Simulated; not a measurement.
# Sn2Zn2S8Li4, r2SCAN: a self-consistent calculation at fixed positions

Program: an electronic-structure code (development build), plane waves with its own PAW datasets. The cell is a known structure type with other elements put in, at an estimated volume. It was generated, and needn't be a real material.

## Input

Lengths are in Å, energies in eV and positions fractional. Keys for the starting density, mixing and convergence are left out.

```yaml
crystal:
  lattice:
    - [6.315249, 0.0, 0.0]
    - [0.0, 6.632384, 0.0]
    - [-0.097234, 0.0, 7.958271]
  atoms:
    - { symbol: Sn, position: [0.8108, 0.3221, 0.0222] }
    - { symbol: Sn, position: [0.3108, 0.6779, 0.5222] }
    - { symbol: Zn, position: [0.3098, 0.1776, 0.7667] }
    - { symbol: Zn, position: [0.8098, 0.8224, 0.2667] }
    - { symbol: S, position: [0.1709, 0.3152, 0.0132] }
    - { symbol: S, position: [0.6709, 0.6848, 0.5132] }
    - { symbol: S, position: [0.6824, 0.1812, 0.7831] }
    - { symbol: S, position: [0.1824, 0.8188, 0.2831] }
    - { symbol: S, position: [0.6945, 0.648, 0.0291] }
    - { symbol: S, position: [0.1945, 0.352, 0.5291] }
    - { symbol: S, position: [0.6965, 0.1572, 0.2561] }
    - { symbol: S, position: [0.1965, 0.8428, 0.7561] }
    - { symbol: Li, position: [0.307, 0.173, 0.287] }
    - { symbol: Li, position: [0.807, 0.827, 0.787] }
    - { symbol: Li, position: [0.314, 0.672, 0.995] }
    - { symbol: Li, position: [0.814, 0.328, 0.495] }
kpoints:
  mp_grid: { grid: [3, 3, 3], shift: [0.0, 0.5, 0.5] }
magnetization:
  spin_polarized: false
scf:
  occupations: { method: fermi_dirac, width: 0.0522 }
  lower_state_search: "off"
hamiltonian:
  pseudopotentials: { kind: paw }
  xc: r2scan
basis:
  ecutwfc: 500
```

## Result

- Free energy: -26811.3789 eV per cell, -1675.7112 eV per atom (its zero depends on the PAW datasets)
- Energy extrapolated to zero smearing: -26811.3789 eV per cell
- Valence electrons: 112
- k-points at the start of the run: 10
- Spin: not polarised

Electrons near each atom are the smooth valence density's integral over a sphere (radii in Å: Sn 1.40, Zn 1.40, S 1.32, Li 1.40). The spheres may overlap, only waves up to 11 Å⁻¹ are summed, and the values aren't ionic charges.

| Atom | Electrons |
|---|---|
| Sn 1 | 12.71 |
| Sn 2 | 12.71 |
| Zn 3 | 11.40 |
| Zn 4 | 11.40 |
| S 5 | 5.50 |
| S 6 | 5.50 |
| S 7 | 5.50 |
| S 8 | 5.50 |
| S 9 | 5.52 |
| S 10 | 5.52 |
| S 11 | 5.52 |
| S 12 | 5.52 |
| Li 13 | 2.80 |
| Li 14 | 2.80 |
| Li 15 | 2.79 |
| Li 16 | 2.79 |

Long-wave Fourier components of the smooth valence density, as its integral over the cell times exp(-iG·r), in electrons:

| h k l | d, Å | Re | Im |
|---|---|---|---|
| 0 1 0 | 6.632 | -1.33 | 0.00 |
| 0 1 1 | 5.095 | 12.6 | -19.1 |
| 0 1 -1 | 5.095 | -12.6 | -19.1 |
| 1 0 -1 | 4.976 | -12.5 | 24.2 |
| 1 0 1 | 4.918 | 25.3 | 9.10 |
| 1 1 0 | 4.573 | 1.31 | -1.22 |
| 1 -1 0 | 4.573 | -1.31 | 1.22 |
| 1 1 -1 | 3.981 | -8.11 | -5.52 |
| 1 -1 -1 | 3.981 | -8.11 | -5.52 |
| 0 0 2 | 3.979 | 0.62 | 0.45 |
| 1 1 1 | 3.950 | 2.55 | -9.51 |
| 1 -1 1 | 3.950 | 2.55 | -9.51 |
| 0 1 2 | 3.412 | -31.0 | 7.71 |
| 0 1 -2 | 3.412 | -31.0 | -7.71 |

This state isn't known to be the ground state.
